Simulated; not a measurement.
# Si4Os3Ir, PBE: a self-consistent calculation at fixed positions

Program: an electronic-structure code (development build), plane waves with its own PAW datasets. The cell is a crystal's, with a point defect. It was generated, and needn't be a real material.

## Input

Lengths are in Å, energies in eV and positions fractional. Keys for the starting density, mixing and convergence are left out.

```yaml
crystal:
  lattice:
    - [4.685721, 0.025149, -0.018542]
    - [0.025149, 4.683395, 0.01267]
    - [-0.018542, 0.01267, 4.683679]
  atoms:
    - { symbol: Si, position: [0.878437, 0.818762, 0.862211] }
    - { symbol: Si, position: [0.654771, 0.155671, 0.307518] }
    - { symbol: Si, position: [0.294283, 0.679486, 0.115769] }
    - { symbol: Si, position: [0.119313, 0.29888, 0.645247] }
    - { symbol: Os, position: [0.175771, 0.155281, 0.118429] }
    - { symbol: Os, position: [0.33835, 0.859679, 0.634022] }
    - { symbol: Ir, position: [0.609904, 0.377373, 0.882583] }
    - { symbol: Os, position: [0.876559, 0.608825, 0.361163] }
kpoints:
  mp_grid: { grid: [4, 4, 4], shift: [0.0, 0.0, 0.0] }
magnetization:
  spin_polarized: false
scf:
  occupations: { method: fermi_dirac, width: 0.0523 }
hamiltonian:
  pseudopotentials: { kind: paw }
  xc: pbe
basis:
  ecutwfc: 420
```

## Result

- Free energy: -48632.2434 eV per cell, -6079.0304 eV per atom (its zero depends on the PAW datasets)
- Energy extrapolated to zero smearing: -48632.2216 eV per cell
- Valence electrons: 81
- k-points at the start of the run: 36
- Spin: not polarised

Electrons near each atom are the smooth valence density's integral over a sphere (radii in Å: Si 1.40, Os 1.40, Ir 1.40). The spheres may overlap, only waves up to 11 Å⁻¹ are summed, and the values aren't ionic charges.

| Atom | Electrons |
|---|---|
| Si 1 | 4.15 |
| Si 2 | 4.20 |
| Si 3 | 4.64 |
| Si 4 | 4.46 |
| Os 5 | 15.61 |
| Os 6 | 15.33 |
| Ir 7 | 16.54 |
| Os 8 | 15.41 |

Long-wave Fourier components of the smooth valence density, as its integral over the cell times exp(-iG·r), in electrons:

| h k l | d, Å | Re | Im |
|---|---|---|---|
| 1 0 0 | 4.685 | -0.94 | -4.90 |
| 0 0 1 | 4.684 | 3.84 | 0.20 |
| 0 1 0 | 4.683 | -3.84 | -2.12 |
| 1 1 0 | 3.330 | -0.57 | -16.3 |
| 1 0 -1 | 3.326 | -5.26 | 15.1 |
| 0 1 1 | 3.321 | -2.62 | -16.6 |
| 0 1 -1 | 3.303 | 0.66 | -19.4 |
| 1 0 1 | 3.299 | -2.79 | -16.0 |
| 1 -1 0 | 3.295 | -0.49 | -21.8 |
| 1 1 -1 | 2.716 | 7.48 | -13.9 |
| 1 1 1 | 2.712 | 8.36 | 16.8 |
| 1 -1 -1 | 2.707 | 12.8 | 6.42 |
| 1 -1 1 | 2.683 | 12.4 | -9.64 |
| 2 0 0 | 2.343 | -5.80 | -0.23 |

This state isn't known to be the ground state.
